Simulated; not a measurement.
# EuErO2, a composed functional: a self-consistent calculation at fixed positions

Program: an electronic-structure code (development build), plane waves with its own PAW datasets. The cell is a known structure type with other elements put in, then strained and with its atoms displaced. It was generated, and needn't be a real material.

## Input

Lengths are in Å, energies in eV and positions fractional. Keys for the starting density, mixing and convergence are left out.

```yaml
crystal:
  lattice:
    - [1.798244, 3.014544, 0.017744]
    - [-1.798138, 3.014484, 0.114824]
    - [-1.956851, 1.129906, 6.162527]
  atoms:
    - { symbol: Eu, position: [0.508602, 0.980539, 0.496283] }
    - { symbol: Er, position: [0.03513, 0.989071, 0.013495] }
    - { symbol: O, position: [0.272171, 0.450678, 0.784286] }
    - { symbol: O, position: [0.745464, 0.529601, 0.205277] }
kpoints:
  mp_grid: { grid: [6, 6, 3], shift: [0.5, 0.5, 0.5] }
magnetization:
  spin_polarized: false
scf:
  occupations: { method: fermi_dirac }
  lower_state_search: "off"
hamiltonian:
  pseudopotentials: { kind: paw }
  xc: { exchange: { rpw86: 0.49, slater: 0.51 }, correlation: pbesol }
basis:
  ecutwfc: 420
```

## Result

- Free energy: -21770.3076 eV per cell, -5442.5769 eV per atom (its zero depends on the PAW datasets)
- Energy extrapolated to zero smearing: -21769.6649 eV per cell
- Valence electrons: 51
- k-points at the start of the run: 54
- Spin: not polarised

Electrons near each atom are the smooth valence density's integral over a sphere (radii in Å: Eu 1.40, Er 1.40, O 0.95). The spheres may overlap, only waves up to 11 Å⁻¹ are summed, and the values aren't ionic charges.

| Atom | Electrons |
|---|---|
| Eu 1 | 14.78 |
| Er 2 | 20.13 |
| O 3 | 5.56 |
| O 4 | 5.60 |

Long-wave Fourier components of the smooth valence density, as its integral over the cell times exp(-iG·r), in electrons:

| h k l | d, Å | Re | Im |
|---|---|---|---|
| 0 0 1 | 6.081 | 7.78 | -1.89 |
| 0 1 1 | 3.075 | 5.08 | -1.68 |
| 0 0 2 | 3.041 | 16.3 | -2.53 |
| 1 0 0 | 3.033 | 3.86 | -2.66 |
| 1 1 0 | 2.952 | 3.34 | -2.83 |
| 1 0 -1 | 2.946 | 15.0 | -1.90 |
| 1 1 1 | 2.897 | 14.4 | -2.84 |
| 0 1 0 | 2.863 | 14.8 | 1.59 |
| 0 1 2 | 2.638 | 29.6 | 1.10 |
| 1 0 1 | 2.529 | 27.9 | -4.28 |
| 1 1 -1 | 2.466 | 27.5 | -0.68 |
| 1 0 -2 | 2.385 | 1.71 | 0.50 |
| 1 1 2 | 2.373 | 1.67 | -4.90 |
| 0 1 -1 | 2.281 | 1.12 | 0.99 |

This state isn't known to be the ground state.
